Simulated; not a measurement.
# B2TmIr3, RPBE +U with spin-orbit coupling: a self-consistent calculation at fixed positions

Program: an electronic-structure code (development build), plane waves with its own PAW datasets. The cell is a known structure type with other elements put in, then strained and with its atoms displaced. It was generated, and needn't be a real material.

## Input

Lengths are in Å, energies in eV and positions fractional. Keys for the starting density, mixing and convergence are left out.

```yaml
crystal:
  lattice:
    - [5.386182, 0.055361, -0.070854]
    - [-2.645147, 4.626026, 0.041929]
    - [-0.04081, 0.004325, 3.140994]
  atoms:
    - { symbol: B, position: [0.332255, 0.675867, 0.003276] }
    - { symbol: B, position: [0.653869, 0.329724, 0.978508] }
    - { symbol: Tm, position: [0.993147, 0.010147, 0.016365] }
    - { symbol: Ir, position: [0.511526, 0.006871, 0.497066] }
    - { symbol: Ir, position: [0.488966, 0.495393, 0.48178] }
    - { symbol: Ir, position: [0.996714, 0.506679, 0.492682] }
kpoints:
  mp_grid: { grid: [4, 4, 6], shift: [0.0, 0.5, 0.5] }
magnetization:
  noncollinear: true
  spin_orbit: true
scf:
  occupations: { method: fermi_dirac, width: 0.0299 }
hamiltonian:
  pseudopotentials: { kind: paw_fr }
  xc: rpbe
  hubbard:
    projectors: all-electron-ortho-atomic
    sites: [{ species: Ir, l: d, u: 3.08, j: 0.84 }]
    double_counting: amf
basis:
  ecutwfc: 420
```

## Result

- Free energy: -49197.4718 eV per cell, -8199.5786 eV per atom (its zero depends on the PAW datasets)
- Energy extrapolated to zero smearing: -49197.4314 eV per cell
- Valence electrons: 80
- k-points at the start of the run: 48
- Spin: spinor wavefunctions, with every site's spin moment under 0.01 μB

Electrons near each atom are the smooth valence density's integral over a sphere (radii in Å: B 1.15, Tm 1.40, Ir 1.40). The spheres may overlap, only waves up to 11 Å⁻¹ are summed, and the values aren't ionic charges.

| Atom | Electrons |
|---|---|
| B 1 | 3.18 |
| B 2 | 3.22 |
| Tm 3 | 20.95 |
| Ir 4 | 16.44 |
| Ir 5 | 16.43 |
| Ir 6 | 16.35 |

Eigenvalues of the Hubbard occupation matrices (spin and orbital together):

- Ir 4 5d: 0.69 0.69 0.70 0.70 0.75 0.75 0.85 0.85 0.90 0.90
- Ir 5 5d: 0.69 0.69 0.70 0.70 0.75 0.75 0.85 0.85 0.91 0.91
- Ir 6 5d: 0.69 0.69 0.70 0.70 0.75 0.75 0.85 0.85 0.91 0.91

Long-wave Fourier components of the smooth valence density, as its integral over the cell times exp(-iG·r), in electrons:

| h k l | d, Å | Re | Im |
|---|---|---|---|
| 1 0 0 | 4.702 | 3.48 | 1.05 |
| 0 1 0 | 4.653 | 3.70 | -1.60 |
| 1 -1 0 | 4.619 | 3.50 | 2.01 |
| 0 0 1 | 3.140 | -12.0 | -3.36 |
| 1 1 0 | 2.712 | 7.95 | 1.87 |
| 2 -1 0 | 2.692 | 7.78 | -0.16 |
| 1 -2 0 | 2.664 | 7.60 | 3.34 |
| 1 0 -1 | 2.638 | 21.9 | 1.17 |
| 1 -1 -1 | 2.626 | 21.5 | 3.39 |
| 0 1 1 | 2.607 | 21.8 | -0.95 |
| 0 1 -1 | 2.599 | 21.6 | -0.30 |
| 1 0 1 | 2.586 | 21.3 | -0.47 |
| 1 -1 1 | 2.568 | 21.8 | -0.55 |
| 2 0 0 | 2.351 | 34.5 | 1.33 |

This state isn't known to be the ground state. An open f shell has many self-consistent states, and a run often ends in a higher one.
